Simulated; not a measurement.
# Ca2H2Cl2, r2SCAN: a self-consistent calculation at fixed positions

Program: an electronic-structure code (development build), plane waves with its own PAW datasets. The cell matches entry 9009165 of the Crystallography Open Database, at 1.016 times its volume per atom.

## Input

Lengths are in Å, energies in eV and positions fractional. Keys for the starting density, mixing and convergence are left out.

```yaml
crystal:
  lattice:
    - [3.871503, 0.0, 0.0]
    - [0.0, 3.871503, 0.0]
    - [0.0, 0.0, 6.897529]
  atoms:
    - { symbol: Ca, position: [0.0, 0.5, 0.146] }
    - { symbol: Ca, position: [0.5, 0.0, 0.854] }
    - { symbol: H, position: [0.0, 0.0, 0.0] }
    - { symbol: H, position: [0.5, 0.5, 0.0] }
    - { symbol: Cl, position: [0.0, 0.5, 0.695] }
    - { symbol: Cl, position: [0.5, 0.0, 0.305] }
kpoints:
  mp_grid: { grid: [5, 5, 3], shift: [0.5, 0.5, 0.5] }
magnetization:
  spin_polarized: false
scf:
  occupations: { method: fermi_dirac, width: 0.0136 }
  lower_state_search: "off"
hamiltonian:
  pseudopotentials: { kind: paw }
  xc: r2scan
basis:
  ecutwfc: 500
```

## Result

- Free energy: -5852.2439 eV per cell, -975.3740 eV per atom (its zero depends on the PAW datasets)
- Energy extrapolated to zero smearing: -5852.2439 eV per cell
- Valence electrons: 36
- k-points at the start of the run: 12
- Spin: not polarised

Electrons near each atom are the smooth valence density's integral over a sphere (radii in Å: Ca 1.40, H 0.66, Cl 1.28). The spheres may overlap, only waves up to 11 Å⁻¹ are summed, and the values aren't ionic charges.

| Atom | Electrons |
|---|---|
| Ca 1 | 8.47 |
| Ca 2 | 8.47 |
| H 3 | 0.73 |
| H 4 | 0.73 |
| Cl 5 | 6.26 |
| Cl 6 | 6.26 |

Long-wave Fourier components of the smooth valence density, as its integral over the cell times exp(-iG·r), in electrons:

| h k l | d, Å | Re | Im |
|---|---|---|---|
| 0 0 1 | 6.897 | 8.28 | 0.00 |
| 0 0 2 | 3.449 | -7.82 | 0.00 |
| 0 1 1 | 3.376 | 0.00 | 1.92 |
| 0 1 -1 | 3.376 | 0.00 | -1.92 |
| 1 0 1 | 3.376 | 0.00 | -1.92 |
| 1 0 -1 | 3.376 | 0.00 | 1.92 |
| 1 1 0 | 2.738 | -14.8 | 0.00 |
| 1 -1 0 | 2.738 | -14.8 | 0.00 |
| 0 1 2 | 2.575 | 0.00 | 13.0 |
| 0 1 -2 | 2.575 | 0.00 | -13.0 |
| 1 0 2 | 2.575 | 0.00 | -13.0 |
| 1 0 -2 | 2.575 | 0.00 | 13.0 |
| 1 1 1 | 2.545 | -2.64 | 0.00 |
| 1 1 -1 | 2.545 | -2.64 | 0.00 |

This state isn't known to be the ground state.
